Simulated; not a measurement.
# Bi2Cr4O4, PBE +U: a self-consistent calculation at fixed positions

Program: an electronic-structure code (development build), plane waves with its own PAW datasets. The cell is a known structure type with other elements put in, at an estimated volume. It was generated, and needn't be a real material.

## Input

Lengths are in Å, energies in eV and positions fractional. Keys for the starting density, mixing and convergence are left out.

```yaml
crystal:
  lattice:
    - [0.0, 6.13889268, 0.0]
    - [5.60432654, 0.0, 0.0]
    - [2.80216277, 3.06944684, -4.54635094]
  atoms:
    - { symbol: Bi, position: [0.359, 0.109, 0.782] }
    - { symbol: Bi, position: [0.641, 0.891, 0.218] }
    - { symbol: Cr, position: [0.5, 0.5, 0.0] }
    - { symbol: Cr, position: [0.0, 0.5, 0.0] }
    - { symbol: O, position: [0.834, 0.298, 0.404] }
    - { symbol: O, position: [0.262, 0.298, 0.404] }
    - { symbol: O, position: [0.166, 0.702, 0.596] }
    - { symbol: O, position: [0.738, 0.702, 0.596] }
    - { symbol: Cr, position: [0.0, 0.0, 0.5] }
    - { symbol: Cr, position: [0.0, 0.5, 0.5] }
kpoints:
  mp_grid: { grid: [4, 4, 4], shift: [0.0, 0.0, 0.5] }
magnetization:
  spin_polarized: true
scf:
  occupations: { method: fermi_dirac, width: 0.0219 }
hamiltonian:
  pseudopotentials: { kind: paw }
  xc: pbe
  hubbard: { projectors: atomic, sites: [{ species: Cr, l: d, u_eff: 4.8 }] }
basis:
  ecutwfc: 420
```

## Result

- Free energy: -40561.1303 eV per cell, -4056.1130 eV per atom (its zero depends on the PAW datasets)
- Energy extrapolated to zero smearing: -40561.1282 eV per cell
- Valence electrons: 110
- k-points at the start of the run: 32 (the crystal's symmetry wasn't imposed)
- Spin: collinear
- Total spin moment of the cell: about 0.0 μB

Electrons near each atom are the smooth valence density's integral over a sphere (radii in Å: Bi 1.40, Cr 1.40, O 0.95). The spheres may overlap, only waves up to 11 Å⁻¹ are summed, and the values aren't ionic charges. The spin moments are the program's own, from other spheres that don't overlap.

| Atom | Electrons | Spin moment, μB |
|---|---|---|
| Bi 1 | 12.68 | 0.00 |
| Bi 2 | 12.68 | 0.00 |
| Cr 3 | 13.75 | 2.83 |
| Cr 4 | 13.75 | -2.83 |
| O 5 | 5.79 | 0.04 |
| O 6 | 5.79 | -0.04 |
| O 7 | 5.79 | 0.04 |
| O 8 | 5.79 | -0.04 |
| Cr 9 | 13.86 | -2.85 |
| Cr 10 | 13.86 | 2.85 |

Long-wave Fourier components of the smooth valence density, as its integral over the cell times exp(-iG·r), in electrons:

| h k l | d, Å | Re | Im |
|---|---|---|---|
| 1 0 1 | 5.088 | -13.7 | 0.00 |
| 1 0 0 | 5.088 | 13.7 | 0.00 |
| 0 1 0 | 4.771 | -12.3 | 0.00 |
| 0 1 1 | 4.771 | -12.3 | 0.00 |
| 0 0 1 | 4.546 | -13.0 | 0.00 |
| 2 0 1 | 3.069 | 0.37 | 0.00 |
| 1 -1 1 | 3.061 | 18.0 | 0.00 |
| 1 1 0 | 3.061 | -18.0 | 0.00 |
| 1 1 2 | 3.061 | 18.0 | 0.00 |
| 1 -1 -1 | 3.061 | -18.0 | 0.00 |
| 0 2 1 | 2.802 | 31.5 | 0.00 |
| 1 0 2 | 2.718 | 32.5 | 0.00 |
| 1 0 -1 | 2.718 | -32.5 | 0.00 |
| 0 1 -1 | 2.666 | -10.7 | 0.00 |

This state isn't known to be the ground state.
